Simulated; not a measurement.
# Cl6Ge2, a composed functional: a self-consistent calculation at fixed positions

Program: an electronic-structure code (development build), plane waves with its own PAW datasets. The cell is a known structure type with other elements put in, then strained and with its atoms displaced. It was generated, and needn't be a real material.

## Input

Lengths are in Å, energies in eV and positions fractional. Keys for the starting density, mixing and convergence are left out.

```yaml
crystal:
  lattice:
    - [3.060452, 4.020398, 0.091673]
    - [3.007513, -3.98188, -0.032342]
    - [-0.073944, -0.112454, -7.591589]
  atoms:
    - { symbol: Cl, position: [0.094794, 0.905506, 0.020097] }
    - { symbol: Cl, position: [0.860586, 0.116264, 0.530952] }
    - { symbol: Cl, position: [0.581439, 0.428409, 0.79402] }
    - { symbol: Cl, position: [0.423112, 0.573215, 0.265754] }
    - { symbol: Cl, position: [0.244713, 0.762865, 0.679261] }
    - { symbol: Cl, position: [0.771856, 0.234587, 0.19255] }
    - { symbol: Ge, position: [0.341177, 0.660131, 0.935599] }
    - { symbol: Ge, position: [0.646383, 0.350935, 0.430726] }
kpoints:
  mp_grid: { grid: [2, 3, 2], shift: [0, 0, 0] }
magnetization:
  spin_polarized: false
scf:
  occupations: { method: fermi_dirac }
hamiltonian:
  pseudopotentials: { kind: paw }
  xc:
    exchange: pbe
    correlation: pbe
    exx: { coeff: 0.273, omega: 0.212 }
basis:
  ecutwfc: 420
```

## Result

The hybrid ran on the mesh above. Its free energy and density were then corrected to a 4×4×3 mesh, by adding the change that a PBE run showed between the two meshes.

- Free energy: -15072.9708 eV per cell, -1884.1213 eV per atom (its zero depends on the PAW datasets)
- Valence electrons: 70
- k-points at the start of the run: 8
- Spin: not polarised

Electrons near each atom are the smooth valence density's integral over a sphere (radii in Å: Cl 1.28, Ge 1.40). The spheres may overlap, only waves up to 11 Å⁻¹ are summed, and the values aren't ionic charges.

| Atom | Electrons |
|---|---|
| Cl 1 | 6.35 |
| Cl 2 | 6.49 |
| Cl 3 | 6.27 |
| Cl 4 | 6.28 |
| Cl 5 | 6.38 |
| Cl 6 | 6.41 |
| Ge 7 | 13.29 |
| Ge 8 | 13.66 |

Long-wave Fourier components of the smooth valence density, as its integral over the cell times exp(-iG·r), in electrons:

| h k l | d, Å | Re | Im |
|---|---|---|---|
| 0 0 1 | 7.588 | 0.88 | -0.34 |
| 1 0 0 | 4.863 | -14.0 | 0.73 |
| 0 1 0 | 4.805 | -13.3 | -0.11 |
| 1 0 -1 | 4.159 | -9.76 | -18.5 |
| 0 1 1 | 4.065 | -10.9 | 18.4 |
| 0 1 -1 | 4.054 | 11.4 | 17.1 |
| 1 0 1 | 4.033 | 11.6 | -17.7 |
| 1 -1 0 | 3.999 | -9.82 | 0.17 |
| 0 0 2 | 3.794 | 7.95 | 9.59 |
| 1 -1 -1 | 3.583 | 2.17 | 9.13 |
| 1 -1 1 | 3.495 | 0.07 | 7.66 |
| 1 0 -2 | 3.042 | 3.37 | 12.0 |
| 1 1 0 | 3.033 | 40.8 | 0.14 |
| 0 1 2 | 2.982 | 3.79 | -11.7 |

This state isn't known to be the ground state.
